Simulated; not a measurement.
# Ni4Ta4B7Sn, a composed functional: a self-consistent calculation at fixed positions

Program: an electronic-structure code (development build), plane waves with its own PAW datasets. The cell is a crystal's, with a point defect. It was generated, and needn't be a real material.

## Input

Lengths are in Å, energies in eV and positions fractional. Keys for the starting density, mixing and convergence are left out.

```yaml
crystal:
  lattice:
    - [6.155499, 0.003725, -0.009771]
    - [0.001914, 3.238096, -0.017868]
    - [-0.013216, -0.047037, 8.474029]
  atoms:
    - { symbol: Ni, position: [0.003428, 0.270255, 0.619531] }
    - { symbol: Ni, position: [0.490698, 0.753491, 0.117567] }
    - { symbol: Ni, position: [0.506854, 0.246498, 0.878914] }
    - { symbol: Ni, position: [0.994926, 0.746194, 0.380172] }
    - { symbol: Ta, position: [0.132562, 0.240447, 0.13295] }
    - { symbol: Ta, position: [0.364441, 0.743004, 0.632109] }
    - { symbol: Ta, position: [0.632435, 0.230269, 0.371408] }
    - { symbol: Ta, position: [0.865211, 0.744095, 0.86358] }
    - { symbol: B, position: [0.169759, 0.252296, 0.838567] }
    - { symbol: B, position: [0.323465, 0.743529, 0.340764] }
    - { symbol: B, position: [0.675962, 0.252888, 0.661499] }
    - { symbol: B, position: [0.823847, 0.743656, 0.161707] }
    - { symbol: B, position: [0.237474, 0.258081, 0.402188] }
    - { symbol: B, position: [0.259938, 0.742274, 0.897318] }
    - { symbol: B, position: [0.742687, 0.256002, 0.097152] }
    - { symbol: Sn, position: [0.757301, 0.752036, 0.594005] }
kpoints:
  mp_grid: { grid: [3, 6, 2], shift: [0.5, 0.0, 0.0] }
magnetization:
  spin_polarized: false
scf:
  occupations: { method: fermi_dirac }
  lower_state_search: "off"
hamiltonian:
  pseudopotentials: { kind: paw }
  xc: { exchange: pbe, correlation: none }
basis:
  ecutwfc: 420
```

## Result

- Free energy: -69461.1502 eV per cell, -4341.3219 eV per atom (its zero depends on the PAW datasets)
- Energy extrapolated to zero smearing: -69461.0316 eV per cell
- Valence electrons: 159
- k-points at the start of the run: 20
- Spin: not polarised

Electrons near each atom are the smooth valence density's integral over a sphere (radii in Å: Ni 1.38, Ta 1.40, B 1.15, Sn 1.40). The spheres may overlap, only waves up to 11 Å⁻¹ are summed, and the values aren't ionic charges.

| Atom | Electrons |
|---|---|
| Ni 1 | 18.74 |
| Ni 2 | 18.13 |
| Ni 3 | 18.19 |
| Ni 4 | 18.43 |
| Ta 5 | 11.19 |
| Ta 6 | 11.40 |
| Ta 7 | 11.44 |
| Ta 8 | 11.42 |
| B 9 | 3.23 |
| B 10 | 3.23 |
| B 11 | 4.13 |
| B 12 | 3.21 |
| B 13 | 3.21 |
| B 14 | 3.20 |
| B 15 | 3.17 |
| Sn 16 | 14.42 |

Long-wave Fourier components of the smooth valence density, as its integral over the cell times exp(-iG·r), in electrons:

| h k l | d, Å | Re | Im |
|---|---|---|---|
| 0 0 1 | 8.474 | -8.99 | 6.31 |
| 1 0 0 | 6.155 | 0.62 | 9.46 |
| 1 0 -1 | 4.988 | -22.2 | -7.69 |
| 1 0 1 | 4.973 | -33.5 | -7.78 |
| 0 0 2 | 4.237 | 3.14 | -7.55 |
| 1 0 -2 | 3.495 | 5.53 | 3.43 |
| 1 0 2 | 3.485 | -6.68 | 2.42 |
| 0 1 0 | 3.238 | -1.09 | 7.22 |
| 2 0 0 | 3.078 | 36.0 | 1.18 |
| 0 1 -1 | 3.036 | -14.1 | -3.39 |
| 0 1 1 | 3.014 | 17.3 | -7.60 |
| 2 0 -1 | 2.896 | 18.1 | 3.43 |
| 2 0 1 | 2.890 | -6.92 | -3.98 |
| 1 1 0 | 2.867 | -8.59 | 0.89 |

This state isn't known to be the ground state.
